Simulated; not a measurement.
# Br2Ag2, r2SCAN: a self-consistent calculation at fixed positions

Program: an electronic-structure code (development build), plane waves with its own PAW datasets. The cell is a known structure type with other elements put in, then strained and with its atoms displaced. It was generated, and needn't be a real material.

## Input

Lengths are in Å, energies in eV and positions fractional. Keys for the starting density, mixing and convergence are left out.

```yaml
crystal:
  lattice:
    - [2.213124, 3.704244, -0.081459]
    - [-2.225966, 3.711658, -0.101053]
    - [0.032021, -0.1722, 6.905184]
  atoms:
    - { symbol: Br, position: [0.293252, 0.385837, 0.982176] }
    - { symbol: Br, position: [0.678501, 0.723847, 0.421926] }
    - { symbol: Ag, position: [0.414222, 0.200203, 0.616393] }
    - { symbol: Ag, position: [0.665913, 0.627456, 0.118199] }
kpoints:
  mp_grid: { grid: [5, 5, 3], shift: [0.5, 0.0, 0.0] }
magnetization:
  spin_polarized: false
scf:
  occupations: { method: methfessel_paxton, width: 0.2485 }
  lower_state_search: "off"
hamiltonian:
  pseudopotentials: { kind: paw }
  xc: r2scan
basis:
  ecutwfc: 500
```

## Result

- Free energy: -20793.2354 eV per cell, -5198.3089 eV per atom (its zero depends on the PAW datasets)
- Energy extrapolated to zero smearing: -20793.2354 eV per cell
- Valence electrons: 52
- k-points at the start of the run: 38
- Spin: not polarised

Electrons near each atom are the smooth valence density's integral over a sphere (radii in Å: Br 1.40, Ag 1.40). The spheres may overlap, only waves up to 11 Å⁻¹ are summed, and the values aren't ionic charges.

| Atom | Electrons |
|---|---|
| Br 1 | 6.23 |
| Br 2 | 6.68 |
| Ag 3 | 18.12 |
| Ag 4 | 18.42 |

Long-wave Fourier components of the smooth valence density, as the integral over the cell of the density times exp(-iG·r), in electrons:

| h k l | d, Å | Re | Im |
|---|---|---|---|
| 0 0 1 | 6.899 | 0.51 | -2.30 |
| 0 1 0 | 3.813 | -9.30 | -2.03 |
| 1 0 0 | 3.803 | -22.6 | 4.84 |
| 1 1 0 | 3.704 | -19.5 | -3.08 |
| 0 0 2 | 3.449 | 8.15 | -23.7 |
| 0 1 -1 | 3.385 | -29.4 | 2.34 |
| 1 0 -1 | 3.356 | -10.4 | 10.3 |
| 1 1 -1 | 3.333 | 22.0 | -8.22 |
| 1 0 1 | 3.305 | 18.3 | 5.27 |
| 0 1 1 | 3.291 | 4.88 | 20.6 |
| 1 1 1 | 3.198 | -9.89 | -14.5 |
| 0 1 -2 | 2.601 | 2.01 | -4.41 |
| 1 1 -2 | 2.589 | -0.05 | -8.82 |
| 1 0 -2 | 2.578 | -5.40 | -15.1 |

This state isn't known to be the ground state.
